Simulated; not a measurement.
# Ba2BeWO6B, PBE: a self-consistent calculation at fixed positions

Program: an electronic-structure code (development build), plane waves with its own PAW datasets. The cell is a crystal's, with a point defect. It was generated, and needn't be a real material.

## Input

Lengths are in Å, energies in eV and positions fractional. Keys for the starting density, mixing and convergence are left out.

```yaml
crystal:
  lattice:
    - [-0.074225, 4.079083, 4.223363]
    - [3.930953, 0.002754, 4.146384]
    - [3.906988, 3.978139, 0.02672]
  atoms:
    - { symbol: Ba, position: [0.262362, 0.232253, 0.274819] }
    - { symbol: Ba, position: [0.775158, 0.738233, 0.761724] }
    - { symbol: Be, position: [0.996865, 0.981975, 0.996283] }
    - { symbol: W, position: [0.489892, 0.516925, 0.471301] }
    - { symbol: O, position: [0.735219, 0.258143, 0.275735] }
    - { symbol: O, position: [0.251442, 0.72417, 0.286671] }
    - { symbol: O, position: [0.270668, 0.727882, 0.739007] }
    - { symbol: O, position: [0.730479, 0.269986, 0.736424] }
    - { symbol: O, position: [0.297481, 0.228822, 0.741115] }
    - { symbol: O, position: [0.731588, 0.728346, 0.268939] }
    - { symbol: B, position: [0.785177, 0.253145, 0.032375] }
kpoints:
  mp_grid: { grid: [4, 4, 4], shift: [0.5, 0.5, 0.0] }
magnetization:
  spin_polarized: false
scf:
  occupations: { method: fermi_dirac }
  lower_state_search: "off"
hamiltonian:
  pseudopotentials: { kind: paw }
  xc: pbe
basis:
  ecutwfc: 420
```

## Result

- Free energy: -25937.2035 eV per cell, -2357.9276 eV per atom (its zero depends on the PAW datasets)
- Energy extrapolated to zero smearing: -25937.1506 eV per cell
- Valence electrons: 75
- k-points at the start of the run: 32
- Spin: not polarised

Electrons near each atom are the smooth valence density's integral over a sphere (radii in Å: Ba 1.40, Be 1.31, W 1.40, O 0.95, B 1.15). The spheres may overlap, only waves up to 11 Å⁻¹ are summed, and the values aren't ionic charges.

| Atom | Electrons |
|---|---|
| Ba 1 | 7.45 |
| Ba 2 | 7.50 |
| Be 3 | 2.51 |
| W 4 | 14.23 |
| O 5 | 6.14 |
| O 6 | 5.88 |
| O 7 | 5.74 |
| O 8 | 5.70 |
| O 9 | 5.66 |
| O 10 | 5.74 |
| B 11 | 4.70 |

Long-wave Fourier components of the smooth valence density, as its integral over the cell times exp(-iG·r), in electrons:

| h k l | d, Å | Re | Im |
|---|---|---|---|
| 1 0 0 | 4.772 | -12.3 | 1.52 |
| 0 1 0 | 4.656 | -11.3 | -1.05 |
| 1 1 1 | 4.654 | -10.4 | -2.01 |
| 0 0 1 | 4.616 | -11.1 | -1.66 |
| 1 1 0 | 4.170 | 11.9 | 0.07 |
| 1 0 1 | 4.025 | 11.1 | 4.79 |
| 0 1 1 | 3.955 | 9.95 | -0.46 |
| 2 1 1 | 2.933 | 6.37 | 0.70 |
| 1 0 -1 | 2.887 | 5.55 | 2.00 |
| 0 1 -1 | 2.861 | 5.22 | -3.45 |
| 1 -1 0 | 2.856 | 3.43 | -1.20 |
| 1 2 1 | 2.853 | 4.53 | -2.62 |
| 1 1 2 | 2.787 | 5.55 | 0.82 |
| 2 1 0 | 2.526 | -3.08 | 0.72 |

This state isn't known to be the ground state.
